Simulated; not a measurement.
# Fe2VTl2, PBE +U with spin-orbit coupling: a self-consistent calculation at fixed positions

Program: an electronic-structure code (development build), plane waves with its own PAW datasets. The cell is a known structure type with other elements put in, at an estimated volume. It was generated, and needn't be a real material.

## Input

Lengths are in Å, energies in eV and positions fractional. Keys for the starting density, mixing and convergence are left out.

```yaml
crystal:
  lattice:
    - [0.0, 4.076464, 0.0]
    - [4.076464, 0.0, 0.0]
    - [2.038232, 2.038232, -5.410431]
  atoms:
    - { symbol: Fe, position: [0.75, 0.25, 0.5], spin: 4, spin_axis: [0.33248, 0.33248, -0.88256] }
    - { symbol: Fe, position: [0.25, 0.75, 0.5], spin: -4, spin_axis: [0.33248, 0.33248, -0.88256] }
    - { symbol: V, position: [0.0, 0.0, 0.0], spin: 2, spin_axis: [0.33248, 0.33248, -0.88256] }
    - { symbol: Tl, position: [0.375, 0.375, 0.25] }
    - { symbol: Tl, position: [0.625, 0.625, 0.75] }
kpoints:
  mp_grid: { grid: [5, 5, 4], shift: [0.5, 0.5, 0.0] }
magnetization:
  noncollinear: true
  spin_orbit: true
scf:
  occupations: { method: fermi_dirac }
hamiltonian:
  pseudopotentials: { kind: paw_fr }
  xc: pbe
  hubbard:
    sites: [{ species: V, l: d, u_eff: 3.33 }]
    projectors: all-electron-ortho-atomic
basis:
  ecutwfc: 420
```

## Result

- Free energy: -34826.4725 eV per cell, -6965.2945 eV per atom (its zero depends on the PAW datasets)
- Energy extrapolated to zero smearing: -34826.3914 eV per cell
- Valence electrons: 71
- k-points at the start of the run: 60
- Spin: spinor wavefunctions
- Total spin moment of the cell: about (-0.6, -0.6, 0.6) μB

Electrons near each atom are the smooth valence density's integral over a sphere (radii in Å: Fe 1.40, V 1.40, Tl 1.40). The spheres may overlap, only waves up to 11 Å⁻¹ are summed, and the values aren't ionic charges. The spin moments are the program's own, under a smooth weight round each atom that overlaps its neighbours', so an atom can show some of a neighbour's spin and they needn't add up to the total.

| Atom | Electrons | Spin moment (x, y, z), μB |
|---|---|---|
| Fe 1 | 15.86 | -1.31, -1.31, 1.06 |
| Fe 2 | 15.86 | -1.31, -1.31, 1.06 |
| V 3 | 11.62 | 1.63, 1.63, -1.26 |
| Tl 4 | 11.81 | -0.01, -0.01, 0.01 |
| Tl 5 | 11.81 | -0.01, -0.01, 0.01 |

Eigenvalues of the Hubbard occupation matrices (spin and orbital together):

- V 3 3d: 0.02 0.02 0.04 0.05 0.05 0.18 0.46 0.91 0.96 0.98

Long-wave Fourier components of the smooth valence density, as its integral over the cell times exp(-iG·r), in electrons:

| h k l | d, Å | Re | Im |
|---|---|---|---|
| 0 0 1 | 5.410 | -17.5 | 0.00 |
| 0 1 0 | 3.815 | -2.51 | 0.00 |
| 0 1 1 | 3.815 | -2.53 | 0.00 |
| 1 0 0 | 3.815 | -2.51 | 0.00 |
| 1 0 1 | 3.815 | -2.53 | 0.00 |
| 1 1 1 | 2.882 | -1.06 | 0.00 |
| 1 -1 0 | 2.882 | -1.08 | 0.00 |
| 0 0 2 | 2.705 | 16.9 | 0.00 |
| 0 1 2 | 2.701 | 16.3 | 0.00 |
| 0 1 -1 | 2.701 | 16.3 | 0.00 |
| 1 0 2 | 2.701 | 16.3 | 0.00 |
| 1 0 -1 | 2.701 | 16.3 | 0.00 |
| 1 1 0 | 2.544 | 27.9 | 0.00 |
| 1 1 2 | 2.544 | 27.9 | 0.00 |

This state isn't known to be the ground state.
